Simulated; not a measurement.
# ScSb, PBE: a self-consistent calculation at fixed positions

Program: an electronic-structure code (development build), plane waves with its own PAW datasets. The cell is a known structure type with other elements put in, at an estimated volume. It was generated, and needn't be a real material.

## Input

Lengths are in Å, energies in eV and positions fractional. Keys for the starting density, mixing and convergence are left out.

```yaml
crystal:
  lattice:
    - [0.0, 2.955915, 2.955915]
    - [2.955915, 0.0, 2.955915]
    - [2.955915, 2.955915, 0.0]
  atoms:
    - { symbol: Sc, position: [0.0, 0.0, 0.0] }
    - { symbol: Sb, position: [0.5, 0.5, 0.5] }
kpoints:
  mp_grid: { grid: [5, 5, 5], shift: [0.0, 0.0, 0.0] }
magnetization:
  spin_polarized: false
scf:
  occupations: { method: fermi_dirac }
  lower_state_search: "off"
hamiltonian:
  pseudopotentials: { kind: paw }
  xc: pbe
basis:
  ecutwfc: 420
```

## Result

- Free energy: -8622.1896 eV per cell, -4311.0948 eV per atom (its zero depends on the PAW datasets)
- Energy extrapolated to zero smearing: -8622.1819 eV per cell
- Valence electrons: 26
- k-points at the start of the run: 10
- Spin: not polarised

Electrons near each atom are the smooth valence density's integral over a sphere (radii in Å: Sc 1.40, Sb 1.40). The spheres may overlap, only waves up to 11 Å⁻¹ are summed, and the values aren't ionic charges.

| Atom | Electrons |
|---|---|
| Sc 1 | 9.44 |
| Sb 2 | 13.31 |

Long-wave Fourier components of the smooth valence density, as its integral over the cell times exp(-iG·r), in electrons:

| h k l | d, Å | Re | Im |
|---|---|---|---|
| 0 0 1 | 3.413 | -2.93 | 0.00 |
| 0 1 0 | 3.413 | -2.93 | 0.00 |
| 1 0 0 | 3.413 | -2.93 | 0.00 |
| 1 1 1 | 3.413 | -2.93 | 0.00 |
| 0 1 1 | 2.956 | 15.0 | 0.00 |
| 1 0 1 | 2.956 | 15.0 | 0.00 |
| 1 1 0 | 2.956 | 15.0 | 0.00 |
| 0 1 -1 | 2.090 | 10.5 | 0.00 |
| 1 0 -1 | 2.090 | 10.5 | 0.00 |
| 1 1 2 | 2.090 | 10.5 | 0.00 |
| 1 -1 0 | 2.090 | 10.5 | 0.00 |
| 1 2 1 | 2.090 | 10.5 | 0.00 |
| 2 1 1 | 2.090 | 10.5 | 0.00 |
| 0 1 2 | 1.782 | -1.54 | 0.00 |

This state isn't known to be the ground state.
